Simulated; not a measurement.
# Sb7Pd7, a composed functional: a self-consistent calculation at fixed positions

Program: an electronic-structure code (development build), plane waves with its own PAW datasets. The cell is a slab in vacuum. It was generated, and needn't be a real material.

## Input

Lengths are in Å, energies in eV and positions fractional. Keys for the starting density, mixing and convergence are left out.

```yaml
crystal:
  lattice:
    - [4.115416, 0.0, 0.0]
    - [-1.806669, -3.40165, 0.0]
    - [0.0, 0.0, 35.102536]
  atoms:
    - { symbol: Sb, position: [0.958144, 0.083088, 0.02717] }
    - { symbol: Sb, position: [0.656351, 0.470978, 0.115414] }
    - { symbol: Sb, position: [0.320587, 0.828105, 0.202927] }
    - { symbol: Sb, position: [0.062329, 0.126317, 0.296317] }
    - { symbol: Sb, position: [0.793675, 0.507518, 0.387963] }
    - { symbol: Sb, position: [0.471223, 0.898988, 0.475272] }
    - { symbol: Sb, position: [0.249105, 0.288886, 0.567942] }
    - { symbol: Pd, position: [0.307526, 0.769185, 0.06362] }
    - { symbol: Pd, position: [0.015584, 0.086617, 0.153528] }
    - { symbol: Pd, position: [0.74452, 0.503934, 0.244245] }
    - { symbol: Pd, position: [0.408652, 0.807349, 0.334329] }
    - { symbol: Pd, position: [0.171535, 0.189229, 0.424486] }
    - { symbol: Pd, position: [0.878828, 0.547876, 0.516763] }
    - { symbol: Pd, position: [0.585256, 0.888234, 0.612179] }
kpoints:
  mp_grid: { grid: [5, 5, 1], shift: [0.5, 0.5, 0.0] }
magnetization:
  spin_polarized: false
scf:
  occupations: { method: cold, width: 0.0172 }
  lower_state_search: "off"
hamiltonian:
  pseudopotentials: { kind: paw }
  xc:
    exchange: { pbe: { weight: 1.0, kappa: 0.972, mu: 0.2748 } }
    correlation: pbesol
basis:
  ecutwfc: 420
```

## Result

- Free energy: -95003.8874 eV per cell, -6785.9920 eV per atom (its zero depends on the PAW datasets)
- Energy extrapolated to zero smearing: -95003.8872 eV per cell
- Valence electrons: 231
- k-points at the start of the run: 13
- Spin: not polarised

Electrons near each atom are the smooth valence density's integral over a sphere (radii in Å: Sb 1.40, Pd 1.40). The spheres may overlap, only waves up to 11 Å⁻¹ are summed, and the values aren't ionic charges.

| Atom | Electrons |
|---|---|
| Sb 1 | 13.03 |
| Sb 2 | 13.12 |
| Sb 3 | 13.10 |
| Sb 4 | 13.08 |
| Sb 5 | 13.09 |
| Sb 6 | 13.07 |
| Sb 7 | 13.01 |
| Pd 8 | 17.35 |
| Pd 9 | 17.42 |
| Pd 10 | 17.30 |
| Pd 11 | 17.31 |
| Pd 12 | 17.39 |
| Pd 13 | 17.30 |
| Pd 14 | 17.11 |

Long-wave Fourier components of the smooth valence density, as its integral over the cell times exp(-iG·r), in electrons:

| h k l | d, Å | Re | Im |
|---|---|---|---|
| 0 0 1 | 35.102 | -42.9 | -96.6 |
| 0 0 2 | 17.551 | 27.5 | -33.7 |
| 0 0 3 | 11.701 | -10.5 | -5.96 |
| 0 0 4 | 8.776 | -7.15 | -27.4 |
| 0 0 5 | 7.021 | 10.1 | -9.39 |
| 0 0 6 | 5.850 | -9.30 | -4.79 |
| 0 0 7 | 5.015 | 0.25 | -20.3 |
| 0 0 8 | 4.388 | 2.76 | -6.61 |
| 0 0 9 | 3.900 | -14.4 | -5.15 |
| 1 0 0 | 3.635 | 3.47 | -7.64 |
| 1 0 1 | 3.615 | 5.86 | -12.1 |
| 1 0 -1 | 3.615 | 17.3 | 10.2 |
| 1 0 2 | 3.559 | 9.18 | -1.94 |
| 1 0 -2 | 3.559 | -0.26 | -12.2 |

This state isn't known to be the ground state.
